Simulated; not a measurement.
# GeS2La2, a composed functional: a self-consistent calculation at fixed positions

Program: an electronic-structure code (development build), plane waves with its own PAW datasets. The cell is a known structure type with other elements put in, then strained and with its atoms displaced. It was generated, and needn't be a real material.

## Input

Lengths are in Å, energies in eV and positions fractional. Keys for the starting density, mixing and convergence are left out.

```yaml
crystal:
  lattice:
    - [3.998167, 0.051469, 0.084111]
    - [-1.95451, 3.623773, -0.003345]
    - [0.205373, 0.10914, 10.372845]
  atoms:
    - { symbol: Ge, position: [0.990912, 0.996348, 0.494884] }
    - { symbol: S, position: [0.316155, 0.656264, 0.845425] }
    - { symbol: S, position: [0.670744, 0.313425, 0.159133] }
    - { symbol: La, position: [0.377255, 0.688941, 0.346834] }
    - { symbol: La, position: [0.655022, 0.326387, 0.648227] }
kpoints:
  mp_grid: { grid: [4, 3, 1], shift: [0, 0, 0] }
magnetization:
  spin_polarized: false
scf:
  occupations: { method: cold, width: 0.0262 }
hamiltonian:
  pseudopotentials: { kind: paw }
  xc: { preset: r2scan0, exx: 0.266 }
basis:
  ecutwfc: 500
```

## Result

The hybrid ran on the mesh above. Its free energy and density were then corrected to a 5×5×2 mesh, by adding the change that an r2SCAN run showed between the two meshes.

- Free energy: -18644.5522 eV per cell, -3728.9104 eV per atom (its zero depends on the PAW datasets)
- Valence electrons: 48
- k-points at the start of the run: 7
- Spin: not polarised

Electrons near each atom are the smooth valence density's integral over a sphere (radii in Å: Ge 1.40, S 1.32, La 1.40). The spheres may overlap, only waves up to 11 Å⁻¹ are summed, and the values aren't ionic charges.

| Atom | Electrons |
|---|---|
| Ge 1 | 13.39 |
| S 2 | 5.02 |
| S 3 | 5.06 |
| La 4 | 8.22 |
| La 5 | 8.18 |

Long-wave Fourier components of the smooth valence density, as its integral over the cell times exp(-iG·r), in electrons:

| h k l | d, Å | Re | Im |
|---|---|---|---|
| 0 0 1 | 10.365 | -18.7 | -0.71 |
| 0 0 2 | 5.182 | 3.98 | 0.77 |
| 0 1 0 | 3.648 | 3.19 | 0.16 |
| 1 0 0 | 3.541 | 1.21 | 1.18 |
| 1 -1 0 | 3.468 | 2.63 | 0.81 |
| 0 1 1 | 3.463 | -7.29 | -1.43 |
| 0 0 3 | 3.455 | -7.52 | -0.31 |
| 0 1 -1 | 3.419 | -12.1 | 0.73 |
| 1 0 1 | 3.398 | -9.46 | -0.64 |
| 1 -1 1 | 3.315 | -7.21 | -0.63 |
| 1 0 -1 | 3.305 | -7.14 | -1.67 |
| 1 -1 -1 | 3.264 | -12.3 | 0.16 |
| 0 1 2 | 3.012 | 0.85 | 0.76 |
| 1 0 2 | 2.988 | 22.1 | 0.77 |

This state isn't known to be the ground state.
